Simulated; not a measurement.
# Pb2Y, PBE: a self-consistent calculation at fixed positions

Program: an electronic-structure code (development build), plane waves with its own PAW datasets. The cell is a crystal's, with a point defect. It was generated, and needn't be a real material.

## Input

Lengths are in Å, energies in eV and positions fractional. Keys for the starting density, mixing and convergence are left out.

```yaml
crystal:
  lattice:
    - [4.87013, 0.004393, 0.014166]
    - [0.004393, 4.926214, 0.03646]
    - [0.014166, 0.03646, 4.915518]
  atoms:
    - { symbol: Pb, position: [0.966683, 0.52717, 0.513963] }
    - { symbol: Pb, position: [0.468369, 0.980945, 0.505276] }
    - { symbol: "Y", position: [0.962775, 0.989676, 0.961135] }
kpoints:
  mp_grid: { grid: [4, 4, 4], shift: [0.5, 0.0, 0.0] }
magnetization:
  spin_polarized: false
scf:
  occupations: { method: methfessel_paxton, width: 0.0284 }
  lower_state_search: "off"
hamiltonian:
  pseudopotentials: { kind: paw }
  xc: pbe
basis:
  ecutwfc: 420
```

## Result

- Free energy: -27661.7326 eV per cell, -9220.5775 eV per atom (its zero depends on the PAW datasets)
- Energy extrapolated to zero smearing: -27661.7326 eV per cell
- Valence electrons: 39
- k-points at the start of the run: 32
- Spin: not polarised

Electrons near each atom are the smooth valence density's integral over a sphere (radii in Å: Pb 1.40, Y 1.40). The spheres may overlap, only waves up to 11 Å⁻¹ are summed, and the values aren't ionic charges.

| Atom | Electrons |
|---|---|
| Pb 1 | 12.01 |
| Pb 2 | 12.01 |
| Y 3 | 8.70 |

Long-wave Fourier components of the smooth valence density, as its integral over the cell times exp(-iG·r), in electrons:

| h k l | d, Å | Re | Im |
|---|---|---|---|
| 0 1 0 | 4.926 | 7.89 | 3.65 |
| 0 0 1 | 4.915 | -13.9 | 3.21 |
| 1 0 0 | 4.870 | 7.53 | 1.91 |
| 0 1 1 | 3.505 | 5.41 | -1.06 |
| 1 0 1 | 3.470 | 5.16 | 3.14 |
| 1 1 0 | 3.466 | -11.0 | -1.23 |
| 1 -1 0 | 3.460 | -10.6 | -2.87 |
| 0 1 -1 | 3.454 | 5.85 | -3.08 |
| 1 0 -1 | 3.450 | 6.01 | -0.65 |
| 1 1 1 | 2.852 | 18.0 | 4.18 |
| 1 -1 -1 | 2.838 | 18.1 | 3.57 |
| 1 -1 1 | 2.821 | 18.0 | 4.27 |
| 1 1 -1 | 2.813 | 18.2 | 3.53 |
| 0 2 0 | 2.463 | 15.4 | 0.00 |

This state isn't known to be the ground state.
